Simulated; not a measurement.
# AsLa, r2SCAN with spin-orbit coupling: a self-consistent calculation at fixed positions

Program: an electronic-structure code (development build), plane waves with its own PAW datasets. The cell matches entry 9008656 of the Crystallography Open Database, at 0.995 times its volume per atom.

## Input

Lengths are in Å, energies in eV and positions fractional. Keys for the starting density, mixing and convergence are left out.

```yaml
crystal:
  lattice:
    - [0.0, 3.057375, 3.057375]
    - [3.057375, 0.0, 3.057375]
    - [3.057375, 3.057375, 0.0]
  atoms:
    - { symbol: As, position: [0.0, 0.0, 0.0] }
    - { symbol: La, position: [0.5, 0.5, 0.5] }
kpoints:
  mp_grid: { grid: [5, 5, 5], shift: [0.0, 0.0, 0.0] }
magnetization:
  noncollinear: true
  spin_orbit: true
scf:
  occupations: { method: fermi_dirac, width: 0.0956 }
hamiltonian:
  pseudopotentials: { kind: paw_fr }
  xc: r2scan
basis:
  ecutwfc: 500
```

## Result

- Free energy: -11115.8909 eV per cell, -5557.9455 eV per atom (its zero depends on the PAW datasets)
- Energy extrapolated to zero smearing: -11115.8845 eV per cell
- Valence electrons: 26
- k-points at the start of the run: 10
- Spin: spinor wavefunctions, with every site's spin moment under 0.01 μB

Electrons near each atom are the smooth valence density's integral over a sphere (radii in Å: As 1.40, La 1.40). The spheres may overlap, only waves up to 11 Å⁻¹ are summed, and the values aren't ionic charges.

| Atom | Electrons |
|---|---|
| As 1 | 14.25 |
| La 2 | 8.16 |

Long-wave Fourier components of the smooth valence density, as its integral over the cell times exp(-iG·r), in electrons:

| h k l | d, Å | Re | Im |
|---|---|---|---|
| 0 0 1 | 3.530 | 6.15 | 0.00 |
| 0 1 0 | 3.530 | 6.15 | 0.00 |
| 1 0 0 | 3.530 | 6.15 | 0.00 |
| 1 1 1 | 3.530 | 6.15 | 0.00 |
| 0 1 1 | 3.057 | 14.4 | 0.00 |
| 1 0 1 | 3.057 | 14.4 | 0.00 |
| 1 1 0 | 3.057 | 14.4 | 0.00 |
| 0 1 -1 | 2.162 | 9.53 | 0.00 |
| 1 0 -1 | 2.162 | 9.53 | 0.00 |
| 1 1 2 | 2.162 | 9.53 | 0.00 |
| 1 2 1 | 2.162 | 9.53 | 0.00 |
| 1 -1 0 | 2.162 | 9.53 | 0.00 |
| 2 1 1 | 2.162 | 9.53 | 0.00 |
| 0 1 2 | 1.844 | 5.45 | 0.00 |

This state isn't known to be the ground state.
